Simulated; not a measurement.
# BaF2O8Zr, PBE with spin-orbit coupling: a self-consistent calculation at fixed positions

Program: an electronic-structure code (development build), plane waves with its own PAW datasets. The cell is a known structure type with other elements put in, at an estimated volume. It was generated, and needn't be a real material.

## Input

Lengths are in Å, energies in eV and positions fractional. Keys for the starting density, mixing and convergence are left out.

```yaml
crystal:
  lattice:
    - [5.08168, 0.0, 0.0]
    - [-2.54084, 4.400865, 0.0]
    - [0.0, 0.0, 7.617404]
  atoms:
    - { symbol: Ba, position: [0.0, 0.0, 0.0] }
    - { symbol: F, position: [0.3333, 0.6667, 0.732] }
    - { symbol: F, position: [0.6667, 0.3333, 0.268] }
    - { symbol: O, position: [0.3333, 0.6667, 0.9298] }
    - { symbol: O, position: [0.6667, 0.3333, 0.0702] }
    - { symbol: Zr, position: [0.0, 0.0, 0.5] }
    - { symbol: O, position: [0.1745, 0.349, 0.6655] }
    - { symbol: O, position: [0.651, 0.8255, 0.6655] }
    - { symbol: O, position: [0.1745, 0.8255, 0.6655] }
    - { symbol: O, position: [0.349, 0.1745, 0.3345] }
    - { symbol: O, position: [0.8255, 0.651, 0.3345] }
    - { symbol: O, position: [0.8255, 0.1745, 0.3345] }
kpoints:
  mp_grid: { grid: [4, 4, 3], shift: [0.0, 0.0, 0.5] }
magnetization:
  noncollinear: true
  spin_orbit: true
scf:
  occupations: { method: fermi_dirac, width: 0.0336 }
hamiltonian:
  pseudopotentials: { kind: paw_fr }
  xc: pbe
basis:
  ecutwfc: 420
```

## Result

- Free energy: -16262.3556 eV per cell, -1355.1963 eV per atom (its zero depends on the PAW datasets)
- Energy extrapolated to zero smearing: -16262.3541 eV per cell
- Valence electrons: 84
- k-points at the start of the run: 17
- Spin: spinor wavefunctions, with every site's spin moment under 0.01 μB

Electrons near each atom are the smooth valence density's integral over a sphere (radii in Å: Ba 1.40, F 0.96, O 0.95, Zr 1.40). The spheres may overlap, only waves up to 11 Å⁻¹ are summed, and the values aren't ionic charges.

| Atom | Electrons |
|---|---|
| Ba 1 | 7.31 |
| F 2 | 6.92 |
| F 3 | 6.92 |
| O 4 | 5.49 |
| O 5 | 5.49 |
| Zr 6 | 10.95 |
| O 7 | 5.68 |
| O 8 | 5.68 |
| O 9 | 5.68 |
| O 10 | 5.68 |
| O 11 | 5.68 |
| O 12 | 5.68 |

Long-wave Fourier components of the smooth valence density, as its integral over the cell times exp(-iG·r), in electrons:

| h k l | d, Å | Re | Im |
|---|---|---|---|
| 0 0 1 | 7.617 | -10.8 | 0.00 |
| 1 0 0 | 4.401 | 6.37 | 0.00 |
| 0 1 0 | 4.401 | 6.37 | 0.00 |
| 1 -1 0 | 4.401 | 6.36 | 0.00 |
| 1 0 1 | 3.811 | 13.4 | 0.00 |
| 1 0 -1 | 3.811 | -29.3 | 0.00 |
| 0 1 1 | 3.811 | -29.3 | 0.00 |
| 0 1 -1 | 3.811 | 13.4 | 0.00 |
| 1 -1 1 | 3.811 | -29.3 | 0.00 |
| 1 -1 -1 | 3.811 | 13.4 | 0.00 |
| 0 0 2 | 3.809 | -6.64 | 0.00 |
| 1 0 2 | 2.880 | 6.01 | 0.00 |
| 1 0 -2 | 2.880 | 12.4 | 0.00 |
| 0 1 2 | 2.880 | 12.4 | 0.00 |

This state isn't known to be the ground state.
